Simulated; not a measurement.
# KAgTe2, a composed functional with spin-orbit coupling: a self-consistent calculation at fixed positions

Program: an electronic-structure code (development build), plane waves with its own PAW datasets. The cell is a known structure type with other elements put in, at an estimated volume. It was generated, and needn't be a real material.

## Input

Lengths are in Å, energies in eV and positions fractional. Keys for the starting density, mixing and convergence are left out.

```yaml
crystal:
  lattice:
    - [2.094507, 3.627792, 0.0]
    - [-2.094507, 3.627792, 0.0]
    - [-2.094507, 1.209261, 7.709242]
  atoms:
    - { symbol: K, position: [0.5, 0.0, 0.5] }
    - { symbol: Ag, position: [0.0, 0.0, 0.0] }
    - { symbol: Te, position: [0.2653, 0.4694, 0.7959] }
    - { symbol: Te, position: [0.7347, 0.5306, 0.2041] }
kpoints:
  mp_grid: { grid: [3, 3, 1], shift: [0, 0, 0] }
magnetization:
  noncollinear: true
  spin_orbit: true
scf:
  occupations: { method: cold, width: 0.0515 }
hamiltonian:
  pseudopotentials: { kind: paw_fr }
  xc:
    exchange: pbe
    correlation: pbe
    exx: [{ coeff: 0.236, omega: 0.967 }, { coeff: 0.131 }]
basis:
  ecutwfc: 420
```

## Result

The hybrid ran on the mesh above. Its free energy and density were then corrected to a 5×5×3 mesh, by adding the change that a PBE run showed between the two meshes.

- Free energy: -23095.1462 eV per cell, -5773.7866 eV per atom (its zero depends on the PAW datasets)
- Valence electrons: 60
- k-points at the start of the run: 4
- Spin: spinor wavefunctions, with every site's spin moment under 0.01 μB

Electrons near each atom are the smooth valence density's integral over a sphere (radii in Å: K 1.40, Ag 1.40, Te 1.40). The spheres may overlap, only waves up to 11 Å⁻¹ are summed, and the values aren't ionic charges.

| Atom | Electrons |
|---|---|
| K 1 | 7.90 |
| Ag 2 | 18.04 |
| Te 3 | 14.08 |
| Te 4 | 14.08 |

Long-wave Fourier components of the smooth valence density, as its integral over the cell times exp(-iG·r), in electrons:

| h k l | d, Å | Re | Im |
|---|---|---|---|
| 0 0 1 | 7.709 | 18.0 | 0.00 |
| 0 0 2 | 3.855 | 1.71 | 0.00 |
| 1 0 0 | 3.584 | 6.24 | 0.00 |
| 0 1 1 | 3.584 | 6.24 | 0.00 |
| 1 1 0 | 3.584 | 6.24 | 0.00 |
| 1 0 -1 | 3.462 | -1.18 | 0.00 |
| 0 1 0 | 3.462 | -1.18 | 0.00 |
| 1 1 1 | 3.462 | -1.18 | 0.00 |
| 0 1 2 | 3.073 | 35.7 | 0.00 |
| 1 0 1 | 3.073 | 35.7 | 0.00 |
| 1 1 -1 | 3.073 | 35.7 | 0.00 |
| 1 0 -2 | 2.855 | -0.90 | 0.00 |
| 0 1 -1 | 2.855 | -0.90 | 0.00 |
| 1 1 2 | 2.855 | -0.90 | 0.00 |

This state isn't known to be the ground state.
